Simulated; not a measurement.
# OC2Cl4, PBE: a self-consistent calculation at fixed positions

Program: an electronic-structure code (development build), plane waves with its own PAW datasets. The system is an isolated atom, molecule or cluster in a periodic box.

## Input

Lengths are in Å, energies in eV and positions fractional. Keys for the starting density, mixing and convergence are left out.

```yaml
crystal:
  lattice:
    - [11.46637, 0.0, 0.0]
    - [0.0, 10.887175, 0.0]
    - [0.0, 0.0, 11.429037]
  atoms:
    - { symbol: O, position: [0.508055817, 0.373407487, 0.355703862] }
    - { symbol: C, position: [0.53257925, 0.471156158, 0.415210479] }
    - { symbol: C, position: [0.480116614, 0.471547848, 0.5405946] }
    - { symbol: Cl, position: [0.645454245, 0.566137553, 0.379114978] }
    - { symbol: Cl, position: [0.354545755, 0.377235342, 0.553886439] }
    - { symbol: Cl, position: [0.436993595, 0.626592513, 0.578133262] }
    - { symbol: Cl, position: [0.587127448, 0.417399292, 0.644296138] }
kpoints:
  mp_grid: { grid: [1, 1, 1], shift: [0.0, 0.0, 0.0] }
magnetization:
  spin_polarized: true
scf:
  occupations: { method: methfessel_paxton, width: 0.0103 }
hamiltonian:
  pseudopotentials: { kind: paw }
  xc: pbe
total_charge: 1
basis:
  ecutwfc: 420
```

## Result

- Free energy: -5378.8096 eV per cell, -768.4014 eV per atom (its zero depends on the PAW datasets)
- Energy extrapolated to zero smearing: -5378.8096 eV per cell
- Valence electrons: 41
- k-points at the start of the run: 1
- Spin: collinear
- Total spin moment of the cell: about 1.0 μB

Electrons near each atom are the smooth valence density's integral over a sphere (radii in Å: O 0.95, C 1.06, Cl 1.28). The spheres may overlap, only waves up to 11 Å⁻¹ are summed, and the values aren't ionic charges. The spin moments are the program's own, from other spheres that don't overlap.

| Atom | Electrons | Spin moment, μB |
|---|---|---|
| O 1 | 5.66 | 0.24 |
| C 2 | 4.68 | -0.01 |
| C 3 | 4.18 | 0.01 |
| Cl 4 | 6.28 | 0.04 |
| Cl 5 | 6.21 | 0.11 |
| Cl 6 | 6.18 | 0.11 |
| Cl 7 | 6.22 | 0.04 |

Long-wave Fourier components of the smooth valence density, as its integral over the cell times exp(-iG·r), in electrons:

| h k l | d, Å | Re | Im |
|---|---|---|---|
| 1 0 0 | 11.466 | -32.7 | 1.44 |
| 0 0 1 | 11.429 | -31.0 | 0.38 |
| 0 1 0 | 10.887 | -32.0 | -6.02 |
| 1 0 1 | 8.095 | 28.8 | 0.59 |
| 1 0 -1 | 8.095 | 20.4 | 0.98 |
| 1 1 0 | 7.895 | 23.8 | 2.51 |
| 1 -1 0 | 7.895 | 27.4 | -7.53 |
| 0 1 1 | 7.883 | 24.2 | 4.03 |
| 0 1 -1 | 7.883 | 24.2 | 3.84 |
| 1 1 1 | 6.496 | -19.4 | -0.67 |
| 1 1 -1 | 6.496 | -15.5 | -4.40 |
| 1 -1 1 | 6.496 | -25.7 | 1.62 |
| 1 -1 -1 | 6.496 | -16.6 | 5.32 |
| 2 0 0 | 5.733 | 15.4 | -2.05 |

This state isn't known to be the ground state.
